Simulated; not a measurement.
# CeGdH2Ge2Co2, r2SCAN: a self-consistent calculation at fixed positions

Program: an electronic-structure code (development build), plane waves with its own PAW datasets. The cell is a crystal's, with a point defect. It was generated, and needn't be a real material.

## Input

Lengths are in Å, energies in eV and positions fractional. Keys for the starting density, mixing and convergence are left out.

```yaml
crystal:
  lattice:
    - [3.865439, 0.09968, -0.076236]
    - [0.09968, 3.989821, -0.009079]
    - [-0.145961, -0.017382, 7.348361]
  atoms:
    - { symbol: Ce, position: [0.21532, 0.240648, 0.678081] }
    - { symbol: Gd, position: [0.729986, 0.76227, 0.346625] }
    - { symbol: H, position: [0.273811, 0.771627, 0.513376] }
    - { symbol: H, position: [0.745883, 0.232878, 0.503613] }
    - { symbol: Ge, position: [0.26048, 0.248013, 0.177786] }
    - { symbol: Ge, position: [0.743226, 0.727248, 0.834667] }
    - { symbol: Co, position: [0.762917, 0.23259, 0.98936] }
    - { symbol: Co, position: [0.254002, 0.748837, 0.006685] }
kpoints:
  mp_grid: { grid: [5, 5, 3], shift: [0.0, 0.5, 0.0] }
magnetization:
  spin_polarized: false
scf:
  occupations: { method: gaussian, width: 0.0196 }
  lower_state_search: standard
hamiltonian:
  pseudopotentials: { kind: paw }
  xc: r2scan
basis:
  ecutwfc: 500
```

## Result

- Free energy: -34833.0852 eV per cell, -4354.1356 eV per atom (its zero depends on the PAW datasets)
- Energy extrapolated to zero smearing: -34833.0847 eV per cell
- Valence electrons: 94
- k-points at the start of the run: 38
- Spin: not polarised

Electrons near each atom are the smooth valence density's integral over a sphere (radii in Å: Ce 1.40, Gd 1.40, H 0.66, Ge 1.40, Co 1.39). The spheres may overlap, only waves up to 11 Å⁻¹ are summed, and the values aren't ionic charges.

| Atom | Electrons |
|---|---|
| Ce 1 | 9.39 |
| Gd 2 | 15.89 |
| H 3 | 0.69 |
| H 4 | 0.70 |
| Ge 5 | 13.32 |
| Ge 6 | 13.51 |
| Co 7 | 17.01 |
| Co 8 | 16.98 |

Long-wave Fourier components of the smooth valence density, as its integral over the cell times exp(-iG·r), in electrons:

| h k l | d, Å | Re | Im |
|---|---|---|---|
| 0 0 1 | 7.344 | 29.0 | -4.22 |
| 0 1 0 | 3.986 | 1.62 | 6.13 |
| 1 0 0 | 3.860 | -0.72 | 6.23 |
| 0 0 2 | 3.672 | 9.09 | 8.19 |
| 0 1 -1 | 3.508 | 1.95 | -1.73 |
| 0 1 1 | 3.499 | -2.38 | -5.25 |
| 1 0 -1 | 3.473 | 5.99 | -6.29 |
| 1 0 1 | 3.362 | -4.77 | -1.01 |
| 1 1 0 | 2.846 | -6.58 | -2.83 |
| 1 0 -2 | 2.714 | 30.6 | 1.48 |
| 1 -1 0 | 2.705 | 6.12 | 3.60 |
| 0 1 -2 | 2.705 | 25.7 | 0.86 |
| 0 1 2 | 2.696 | -22.5 | -0.22 |
| 1 1 -1 | 2.682 | 18.5 | -5.21 |

This state isn't known to be the ground state.
